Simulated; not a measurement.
# Si4Yb2, PBE: a self-consistent calculation at fixed positions

Program: an electronic-structure code (development build), plane waves with its own PAW datasets. The cell is a known structure type with other elements put in, at an estimated volume. It was generated, and needn't be a real material.

## Input

Lengths are in Å, energies in eV and positions fractional. Keys for the starting density, mixing and convergence are left out.

```yaml
crystal:
  lattice:
    - [1.91619175, 3.31893961, 0.0]
    - [-1.91619175, 3.31893961, 0.0]
    - [0.0, 0.0, 8.11676588]
  atoms:
    - { symbol: Si, position: [0.3333, 0.3334, 0.25] }
    - { symbol: Si, position: [0.3333, 0.3334, 0.75] }
    - { symbol: Si, position: [0.6666, 0.6667, 0.25] }
    - { symbol: Si, position: [0.6666, 0.6667, 0.75] }
    - { symbol: Yb, position: [0.0, 0.0, 0.0], spin: 1, spin_axis: [-0.70984, 0.53199, -0.46164] }
    - { symbol: Yb, position: [0.0, 0.0, 0.5], spin: 1, spin_axis: [-0.32749, -0.43507, -0.83873] }
kpoints:
  mp_grid: { grid: [5, 5, 3], shift: [0.0, 0.0, 0.5] }
magnetization:
  noncollinear: true
  spin_orbit: false
scf:
  occupations: { method: cold, width: 0.2896 }
hamiltonian:
  pseudopotentials: { kind: paw }
  xc: pbe
basis:
  ecutwfc: 420
```

## Result

- Free energy: -30135.3310 eV per cell, -5022.5552 eV per atom (its zero depends on the PAW datasets)
- Energy extrapolated to zero smearing: -30135.5414 eV per cell
- Valence electrons: 64
- k-points at the start of the run: 18
- Spin: spinor wavefunctions
- Total spin moment of the cell: about (-0.4, 0.0, -0.5) μB

Electrons near each atom are the smooth valence density's integral over a sphere (radii in Å: Si 1.40, Yb 1.40). The spheres may overlap, only waves up to 11 Å⁻¹ are summed, and the values aren't ionic charges. The spin moments are the program's own, under a smooth weight round each atom that overlaps its neighbours', so an atom can show some of a neighbour's spin and they needn't add up to the total.

| Atom | Electrons | Spin moment (x, y, z), μB |
|---|---|---|
| Si 1 | 3.93 | 0.01, 0.00, 0.01 |
| Si 2 | 3.93 | 0.01, 0.00, 0.01 |
| Si 3 | 3.93 | 0.01, 0.00, 0.01 |
| Si 4 | 3.93 | 0.01, 0.00, 0.01 |
| Yb 5 | 22.21 | -0.22, 0.02, -0.28 |
| Yb 6 | 22.21 | -0.22, 0.02, -0.28 |

Long-wave Fourier components of the smooth valence density, as its integral over the cell times exp(-iG·r), in electrons:

| h k l | d, Å | Re | Im |
|---|---|---|---|
| 0 0 2 | 4.058 | 30.1 | 0.00 |
| 0 1 0 | 3.319 | 31.9 | 0.00 |
| 1 0 0 | 3.319 | 31.9 | 0.00 |
| 1 1 0 | 3.319 | 31.9 | 0.00 |
| 0 1 2 | 2.569 | 30.9 | 0.00 |
| 0 1 -2 | 2.569 | 30.9 | 0.00 |
| 1 0 2 | 2.569 | 30.9 | 0.00 |
| 1 0 -2 | 2.569 | 30.9 | 0.00 |
| 1 1 2 | 2.569 | 30.9 | 0.00 |
| 1 1 -2 | 2.569 | 30.9 | 0.00 |
| 0 0 4 | 2.029 | 24.3 | 0.00 |
| 1 -1 0 | 1.916 | 22.4 | 0.00 |
| 1 2 0 | 1.916 | 22.4 | 0.00 |
| 2 1 0 | 1.916 | 22.4 | 0.00 |

This state isn't known to be the ground state.
